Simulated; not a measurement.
# O6CaBa2W, PBE: a self-consistent calculation at fixed positions

Program: an electronic-structure code (development build), plane waves with its own PAW datasets. The cell is strained, with displaced atoms. It was generated, and needn't be a real material.

## Input

Lengths are in Å, energies in eV and positions fractional. Keys for the starting density, mixing and convergence are left out.

```yaml
crystal:
  lattice:
    - [-0.064216, 6.038714, 0.03286]
    - [5.927342, -0.064216, -0.009058]
    - [2.937976, 2.963984, -4.337874]
  atoms:
    - { symbol: O, position: [0.277328, 0.234971, 0.001064] }
    - { symbol: O, position: [0.221885, 0.72979, 0.968136] }
    - { symbol: O, position: [0.744989, 0.795116, 0.985903] }
    - { symbol: O, position: [0.795944, 0.303403, 0.982768] }
    - { symbol: Ca, position: [0.484241, 0.471419, 0.025373] }
    - { symbol: Ba, position: [0.757797, 0.284371, 0.481322] }
    - { symbol: Ba, position: [0.248372, 0.760228, 0.508196] }
    - { symbol: W, position: [0.00214, 0.000454, 0.022399] }
    - { symbol: O, position: [0.202093, 0.208088, 0.617221] }
    - { symbol: O, position: [0.768639, 0.772006, 0.421336] }
kpoints:
  mp_grid: { grid: [4, 4, 4], shift: [0.5, 0.5, 0.5] }
magnetization:
  spin_polarized: false
scf:
  occupations: { method: fermi_dirac }
  lower_state_search: "off"
hamiltonian:
  pseudopotentials: { kind: paw }
  xc: pbe
basis:
  ecutwfc: 420
```

## Result

- Free energy: -27515.7337 eV per cell, -2751.5734 eV per atom (its zero depends on the PAW datasets)
- Energy extrapolated to zero smearing: -27515.7336 eV per cell
- Valence electrons: 80
- k-points at the start of the run: 32
- Spin: not polarised

Electrons near each atom are the smooth valence density's integral over a sphere (radii in Å: O 0.95, Ca 1.40, Ba 1.40, W 1.40). The spheres may overlap, only waves up to 11 Å⁻¹ are summed, and the values aren't ionic charges.

| Atom | Electrons |
|---|---|
| O 1 | 5.71 |
| O 2 | 5.63 |
| O 3 | 5.62 |
| O 4 | 5.64 |
| Ca 5 | 9.03 |
| Ba 6 | 7.35 |
| Ba 7 | 7.36 |
| W 8 | 13.41 |
| O 9 | 5.82 |
| O 10 | 5.82 |

Long-wave Fourier components of the smooth valence density, as the integral over the cell of the density times exp(-iG·r), in electrons:

| h k l | d, Å | Re | Im |
|---|---|---|---|
| 1 0 0 | 4.985 | 6.85 | -0.74 |
| 1 0 1 | 4.935 | 9.02 | -0.81 |
| 0 1 1 | 4.904 | 5.41 | -2.05 |
| 0 1 0 | 4.891 | 3.56 | -1.03 |
| 0 0 1 | 4.350 | 18.3 | 0.29 |
| 1 -1 0 | 4.275 | 15.8 | -1.98 |
| 1 1 1 | 4.185 | 14.5 | 2.36 |
| 1 -1 -1 | 3.064 | 12.5 | 1.73 |
| 1 -1 1 | 3.034 | 11.7 | -1.97 |
| 1 1 0 | 3.024 | 10.3 | -0.75 |
| 2 0 1 | 3.019 | 11.9 | 0.09 |
| 1 1 2 | 3.007 | 11.8 | -0.51 |
| 0 2 1 | 2.963 | 11.4 | 0.18 |
| 1 0 -1 | 2.625 | -4.39 | -2.06 |

This state isn't known to be the ground state.
